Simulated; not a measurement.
# AsNd, r2SCAN +U: a self-consistent calculation at fixed positions

Program: an electronic-structure code (development build), plane waves with its own PAW datasets. The cell is disordered. It was generated, and needn't be a real material.

## Input

Lengths are in Å, energies in eV and positions fractional. Keys for the starting density, mixing and convergence are left out.

```yaml
crystal:
  lattice:
    - [3.823716, 0.71477, -0.258863]
    - [-0.454971, 4.322148, -0.086878]
    - [0.65739, 0.22932, 3.709789]
  atoms:
    - { symbol: As, position: [0.264548, 0.254009, 0.13046] }
    - { symbol: Nd, position: [0.775544, 0.733978, 0.757149] }
kpoints:
  mp_grid: { grid: [5, 4, 5], shift: [0.0, 0.0, 0.5] }
magnetization:
  spin_polarized: false
scf:
  occupations: { method: methfessel_paxton, width: 0.2075 }
hamiltonian:
  pseudopotentials: { kind: paw }
  xc: r2scan
  hubbard:
    projectors: all-electron-ortho-atomic
    sites: [{ species: Nd, l: f, u: 4.53, j: 0.4 }]
basis:
  ecutwfc: 500
```

## Result

- Free energy: -12207.4177 eV per cell, -6103.7088 eV per atom (its zero depends on the PAW datasets)
- Energy extrapolated to zero smearing: -12207.4154 eV per cell
- Valence electrons: 29
- k-points at the start of the run: 51
- Spin: not polarised

Electrons near each atom are the smooth valence density's integral over a sphere (radii in Å: As 1.40, Nd 1.40). The spheres may overlap, only waves up to 11 Å⁻¹ are summed, and the values aren't ionic charges.

| Atom | Electrons |
|---|---|
| As 1 | 13.94 |
| Nd 2 | 11.48 |

Eigenvalues of the Hubbard occupation matrices (for one spin):

- Nd 2 4f: 0.00 0.00 0.00 0.00 0.01 0.81 0.98

Long-wave Fourier components of the smooth valence density, as its integral over the cell times exp(-iG·r), in electrons:

| h k l | d, Å | Re | Im |
|---|---|---|---|
| 0 1 0 | 4.332 | -1.26 | -3.07 |
| 1 0 0 | 3.860 | 0.30 | -3.24 |
| 0 0 1 | 3.748 | 8.32 | -0.13 |
| 1 1 0 | 3.002 | -16.6 | 1.58 |
| 1 0 1 | 2.859 | -13.9 | -4.72 |
| 0 1 1 | 2.853 | -13.5 | -6.80 |
| 0 1 -1 | 2.816 | 12.9 | -5.85 |
| 1 -1 0 | 2.775 | 15.2 | -2.19 |
| 1 0 -1 | 2.546 | 11.1 | -7.23 |
| 1 1 1 | 2.465 | -5.64 | 1.89 |
| 1 -1 1 | 2.314 | 6.47 | -1.91 |
| 1 1 -1 | 2.238 | -5.93 | -0.81 |
| 0 2 0 | 2.166 | -11.4 | -0.41 |
| 1 -1 -1 | 2.155 | 4.66 | 1.30 |

This state isn't known to be the ground state.
